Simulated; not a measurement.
# YbCo2In2, r2SCAN: a self-consistent calculation at fixed positions

Program: an electronic-structure code (development build), plane waves with its own PAW datasets. The cell is a known structure type with other elements put in, then strained and with its atoms displaced. It was generated, and needn't be a real material.

## Input

Lengths are in Å, energies in eV and positions fractional. Keys for the starting density, mixing and convergence are left out.

```yaml
crystal:
  lattice:
    - [-0.025009, 4.219603, 0.000829]
    - [4.092008, -0.025009, -0.000487]
    - [2.034092, 2.096289, -5.098715]
  atoms:
    - { symbol: Yb, position: [0.97664, 0.998024, 0.012198] }
    - { symbol: Co, position: [0.725261, 0.217042, 0.506722] }
    - { symbol: Co, position: [0.258881, 0.790823, 0.491458] }
    - { symbol: In, position: [0.361439, 0.370744, 0.227812] }
    - { symbol: In, position: [0.655219, 0.644994, 0.740439] }
kpoints:
  mp_grid: { grid: [5, 5, 4], shift: [0.5, 0.5, 0.0] }
magnetization:
  spin_polarized: false
scf:
  occupations: { method: fermi_dirac }
  lower_state_search: standard
hamiltonian:
  pseudopotentials: { kind: paw }
  xc: r2scan
basis:
  ecutwfc: 500
```

## Result

- Free energy: -35290.7547 eV per cell, -7058.1509 eV per atom (its zero depends on the PAW datasets)
- Energy extrapolated to zero smearing: -35290.6501 eV per cell
- Valence electrons: 84
- k-points at the start of the run: 51
- Spin: not polarised

Electrons near each atom are the smooth valence density's integral over a sphere (radii in Å: Yb 1.40, Co 1.39, In 1.40). The spheres may overlap, only waves up to 11 Å⁻¹ are summed, and the values aren't ionic charges.

| Atom | Electrons |
|---|---|
| Yb 1 | 22.02 |
| Co 2 | 16.91 |
| Co 3 | 16.90 |
| In 4 | 12.05 |
| In 5 | 12.12 |

Long-wave Fourier components of the smooth valence density, as its integral over the cell times exp(-iG·r), in electrons:

| h k l | d, Å | Re | Im |
|---|---|---|---|
| 0 0 1 | 5.099 | -9.17 | -1.67 |
| 1 0 0 | 3.899 | 4.43 | 3.18 |
| 1 0 1 | 3.898 | 5.18 | 0.69 |
| 0 1 1 | 3.798 | -0.87 | -1.81 |
| 0 1 0 | 3.797 | 13.2 | 0.65 |
| 1 -1 0 | 2.955 | 6.19 | 0.28 |
| 1 1 1 | 2.920 | 6.52 | 0.56 |
| 1 0 -1 | 2.648 | 28.6 | 1.95 |
| 1 0 2 | 2.647 | 22.0 | 0.94 |
| 0 1 2 | 2.615 | 25.7 | -0.99 |
| 0 1 -1 | 2.614 | 18.0 | 0.10 |
| 1 -1 -1 | 2.557 | 37.1 | 4.69 |
| 1 -1 1 | 2.556 | 38.7 | 2.81 |
| 0 0 2 | 2.549 | 24.8 | -4.55 |

This state isn't known to be the ground state.
